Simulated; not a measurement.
# Au4Ag4Sb15, r2SCAN: a self-consistent calculation at fixed positions

Program: an electronic-structure code (development build), plane waves with its own PAW datasets. The cell is a crystal's, with a point defect. It was generated, and needn't be a real material.

## Input

Lengths are in Å, energies in eV and positions fractional. Keys for the starting density, mixing and convergence are left out.

```yaml
crystal:
  lattice:
    - [-3.07498, 4.299431, 8.007455]
    - [-0.036543, 8.634871, -0.032926]
    - [-8.697547, 0.036518, 0.071603]
  atoms:
    - { symbol: Au, position: [0.975331, 0.01553, 0.002269] }
    - { symbol: Au, position: [0.97481, 0.500031, 0.010506] }
    - { symbol: Au, position: [0.493858, 0.257334, 0.496026] }
    - { symbol: Au, position: [0.49306, 0.764178, 0.515714] }
    - { symbol: Ag, position: [0.251814, 0.141869, 0.239442] }
    - { symbol: Ag, position: [0.232675, 0.621973, 0.259626] }
    - { symbol: Ag, position: [0.76464, 0.388871, 0.750913] }
    - { symbol: Ag, position: [0.760138, 0.876512, 0.725144] }
    - { symbol: Sb, position: [0.025993, 0.00333, 0.681882] }
    - { symbol: Sb, position: [0.981378, 0.543673, 0.70339] }
    - { symbol: Sb, position: [0.508899, 0.244337, 0.793077] }
    - { symbol: Sb, position: [0.490937, 0.764914, 0.807687] }
    - { symbol: Sb, position: [0.993925, 0.498387, 0.307385] }
    - { symbol: Sb, position: [0.987567, 0.987092, 0.30609] }
    - { symbol: Sb, position: [0.527448, 0.192028, 0.195539] }
    - { symbol: Sb, position: [0.513805, 0.751029, 0.179704] }
    - { symbol: Sb, position: [0.208088, 0.099329, 0.935269] }
    - { symbol: Sb, position: [0.239336, 0.570431, 0.951035] }
    - { symbol: Sb, position: [0.274592, 0.076003, 0.55306] }
    - { symbol: Sb, position: [0.268091, 0.561606, 0.547453] }
    - { symbol: Sb, position: [0.760875, 0.409867, 0.058222] }
    - { symbol: Sb, position: [0.731375, 0.397292, 0.447813] }
    - { symbol: Sb, position: [0.702097, 0.928736, 0.499521] }
kpoints:
  mp_grid: { grid: [3, 3, 3], shift: [0.0, 0.5, 0.5] }
magnetization:
  spin_polarized: false
scf:
  occupations: { method: gaussian, width: 0.1586 }
  lower_state_search: "off"
hamiltonian:
  pseudopotentials: { kind: paw }
  xc: r2scan
basis:
  ecutwfc: 500
```

## Result

- Free energy: -180548.5877 eV per cell, -7849.9386 eV per atom (its zero depends on the PAW datasets)
- Energy extrapolated to zero smearing: -180548.5111 eV per cell
- Valence electrons: 377
- k-points at the start of the run: 14
- Spin: not polarised

Electrons near each atom are the smooth valence density's integral over a sphere (radii in Å: Au 1.40, Ag 1.40, Sb 1.40). The spheres may overlap, only waves up to 11 Å⁻¹ are summed, and the values aren't ionic charges.

| Atom | Electrons |
|---|---|
| Au 1 | 17.96 |
| Au 2 | 18.12 |
| Au 3 | 18.22 |
| Au 4 | 18.07 |
| Ag 5 | 18.07 |
| Ag 6 | 18.13 |
| Ag 7 | 18.11 |
| Ag 8 | 18.41 |
| Sb 9 | 13.13 |
| Sb 10 | 13.18 |
| Sb 11 | 13.11 |
| Sb 12 | 13.12 |
| Sb 13 | 13.07 |
| Sb 14 | 13.03 |
| Sb 15 | 13.02 |
| Sb 16 | 13.00 |
| Sb 17 | 13.11 |
| Sb 18 | 13.06 |
| Sb 19 | 13.22 |
| Sb 20 | 13.21 |
| Sb 21 | 13.25 |
| Sb 22 | 13.04 |
| Sb 23 | 13.39 |

Long-wave Fourier components of the smooth valence density, as its integral over the cell times exp(-iG·r), in electrons:

| h k l | d, Å | Re | Im |
|---|---|---|---|
| 0 0 1 | 8.102 | -17.0 | 9.04 |
| 1 0 0 | 7.998 | 0.21 | -5.14 |
| 0 1 0 | 7.623 | -6.61 | -9.80 |
| 1 1 0 | 7.574 | -3.98 | -9.77 |
| 1 0 1 | 7.136 | 7.29 | -9.15 |
| 1 1 1 | 6.114 | 7.75 | -20.5 |
| 0 1 -1 | 6.071 | -4.71 | -15.6 |
| 0 1 1 | 5.147 | -21.4 | -2.43 |
| 1 1 -1 | 5.091 | 3.80 | -17.6 |
| 1 0 -1 | 4.874 | 76.3 | -4.38 |
| 1 -1 1 | 4.615 | -4.89 | 4.69 |
| 2 1 1 | 4.612 | 20.1 | -6.38 |
| 1 -1 0 | 4.553 | -14.6 | -8.99 |
| 2 1 0 | 4.521 | 18.9 | 1.91 |

This state isn't known to be the ground state.
